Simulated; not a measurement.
# Mn2V2O7, r2SCAN: a self-consistent calculation at fixed positions

Program: an electronic-structure code (development build), plane waves with its own PAW datasets. The cell matches entry 9009314 of the Crystallography Open Database, at 0.992 times its volume per atom.

## Input

Lengths are in Å, energies in eV and positions fractional. Keys for the starting density, mixing and convergence are left out.

```yaml
crystal:
  lattice:
    - [3.35003126, 4.34721276, 0.0]
    - [3.35003126, -4.34721276, 0.0]
    - [1.16442878, 0.0, -4.81315579]
  atoms:
    - { symbol: Mn, position: [0.311, 0.689, 0.5] }
    - { symbol: Mn, position: [0.689, 0.311, 0.5] }
    - { symbol: V, position: [0.239, 0.239, 0.097] }
    - { symbol: V, position: [0.761, 0.761, 0.903] }
    - { symbol: O, position: [0.0, 0.0, 0.0] }
    - { symbol: O, position: [0.41, 0.41, 0.781] }
    - { symbol: O, position: [0.59, 0.59, 0.219] }
    - { symbol: O, position: [0.392, 0.07, 0.286] }
    - { symbol: O, position: [0.93, 0.608, 0.714] }
    - { symbol: O, position: [0.608, 0.93, 0.714] }
    - { symbol: O, position: [0.07, 0.392, 0.286] }
kpoints:
  mp_grid: { grid: [4, 4, 4], shift: [0.5, 0.5, 0.5] }
magnetization:
  spin_polarized: false
scf:
  occupations: { method: fermi_dirac }
  lower_state_search: "off"
hamiltonian:
  pseudopotentials: { kind: paw }
  xc: r2scan
basis:
  ecutwfc: 500
```

## Result

- Free energy: -17622.7031 eV per cell, -1602.0639 eV per atom (its zero depends on the PAW datasets)
- Energy extrapolated to zero smearing: -17622.4800 eV per cell
- Valence electrons: 98
- k-points at the start of the run: 20
- Spin: not polarised

Electrons near each atom are the smooth valence density's integral over a sphere (radii in Å: Mn 1.40, V 1.40, O 0.95). The spheres may overlap, only waves up to 11 Å⁻¹ are summed, and the values aren't ionic charges.

| Atom | Electrons |
|---|---|
| Mn 1 | 14.14 |
| Mn 2 | 14.14 |
| V 3 | 14.78 |
| V 4 | 14.78 |
| O 5 | 5.78 |
| O 6 | 5.77 |
| O 7 | 5.77 |
| O 8 | 5.75 |
| O 9 | 5.75 |
| O 10 | 5.75 |
| O 11 | 5.75 |

Long-wave Fourier components of the smooth valence density, as its integral over the cell times exp(-iG·r), in electrons:

| h k l | d, Å | Re | Im |
|---|---|---|---|
| 0 1 0 | 5.212 | -10.5 | 0.00 |
| 1 0 0 | 5.212 | -10.5 | 0.00 |
| 0 0 1 | 4.813 | -5.46 | 0.00 |
| 1 -1 0 | 4.347 | 9.01 | 0.00 |
| 0 1 1 | 3.923 | -2.96 | 0.00 |
| 1 0 1 | 3.923 | -2.96 | 0.00 |
| 1 1 0 | 3.256 | -5.09 | 0.00 |
| 0 1 -1 | 3.245 | 26.4 | 0.00 |
| 1 0 -1 | 3.245 | 26.4 | 0.00 |
| 1 -1 1 | 3.226 | 37.6 | 0.00 |
| 1 -1 -1 | 3.226 | 37.6 | 0.00 |
| 1 1 1 | 3.050 | -38.5 | 0.00 |
| 1 -2 0 | 2.648 | 13.7 | 0.00 |
| 2 -1 0 | 2.648 | 13.7 | 0.00 |

This state isn't known to be the ground state.
